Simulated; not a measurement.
# Cu2Al2O4, r2SCAN: a self-consistent calculation at fixed positions

Program: an electronic-structure code (development build), plane waves with its own PAW datasets. The cell is strained, with displaced atoms. It was generated, and needn't be a real material.

## Input

Lengths are in Å, energies in eV and positions fractional. Keys for the starting density, mixing and convergence are left out.

```yaml
crystal:
  lattice:
    - [2.877613, -0.006978, 0.020657]
    - [-1.44485, 2.507078, 0.024789]
    - [0.082603, 0.162153, 11.441828]
  atoms:
    - { symbol: Cu, position: [0.324673, 0.667925, 0.255236] }
    - { symbol: Cu, position: [0.672015, 0.340027, 0.755228] }
    - { symbol: Al, position: [0.002248, 0.987334, 0.996914] }
    - { symbol: Al, position: [0.010379, 0.012946, 0.487304] }
    - { symbol: O, position: [0.334636, 0.707342, 0.075204] }
    - { symbol: O, position: [0.696867, 0.369469, 0.586217] }
    - { symbol: O, position: [0.312001, 0.669622, 0.402882] }
    - { symbol: O, position: [0.689664, 0.29976, 0.918964] }
kpoints:
  mp_grid: { grid: [7, 7, 2], shift: [0.0, 0.5, 0.5] }
magnetization:
  spin_polarized: true
scf:
  occupations: { method: cold, width: 0.2612 }
hamiltonian:
  pseudopotentials: { kind: paw }
  xc: r2scan
basis:
  ecutwfc: 500
```

## Result

- Free energy: -16624.2563 eV per cell, -2078.0320 eV per atom (its zero depends on the PAW datasets)
- Energy extrapolated to zero smearing: -16624.2563 eV per cell
- Valence electrons: 68
- k-points at the start of the run: 49
- Spin: collinear, with every site's spin moment under 0.01 μB

Electrons near each atom are the smooth valence density's integral over a sphere (radii in Å: Cu 1.40, Al 1.40, O 0.95). The spheres may overlap, only waves up to 11 Å⁻¹ are summed, and the values aren't ionic charges.

| Atom | Electrons |
|---|---|
| Cu 1 | 19.14 |
| Cu 2 | 18.73 |
| Al 3 | 4.20 |
| Al 4 | 3.37 |
| O 5 | 5.89 |
| O 6 | 5.79 |
| O 7 | 5.99 |
| O 8 | 5.93 |

Long-wave Fourier components of the smooth valence density, as the integral over the cell of the density times exp(-iG·r), in electrons:

| h k l | d, Å | Re | Im |
|---|---|---|---|
| 0 0 1 | 11.438 | 0.55 | -0.28 |
| 0 0 2 | 5.719 | -20.4 | 3.10 |
| 0 0 3 | 3.812 | 2.63 | 0.10 |
| 0 0 4 | 2.859 | 19.9 | -4.75 |
| 0 1 0 | 2.503 | -20.2 | 0.98 |
| 1 -1 0 | 2.500 | -23.8 | -0.59 |
| 1 0 0 | 2.489 | -18.2 | 0.19 |
| 0 1 1 | 2.459 | 31.3 | -1.95 |
| 1 0 1 | 2.446 | -31.1 | 0.91 |
| 1 -1 -1 | 2.443 | -29.6 | -1.01 |
| 1 -1 1 | 2.442 | 26.7 | 1.03 |
| 0 1 -1 | 2.431 | -27.3 | -0.03 |
| 1 0 -1 | 2.419 | 29.4 | 0.63 |
| 0 1 2 | 2.317 | 10.6 | -0.73 |

This state isn't known to be the ground state.
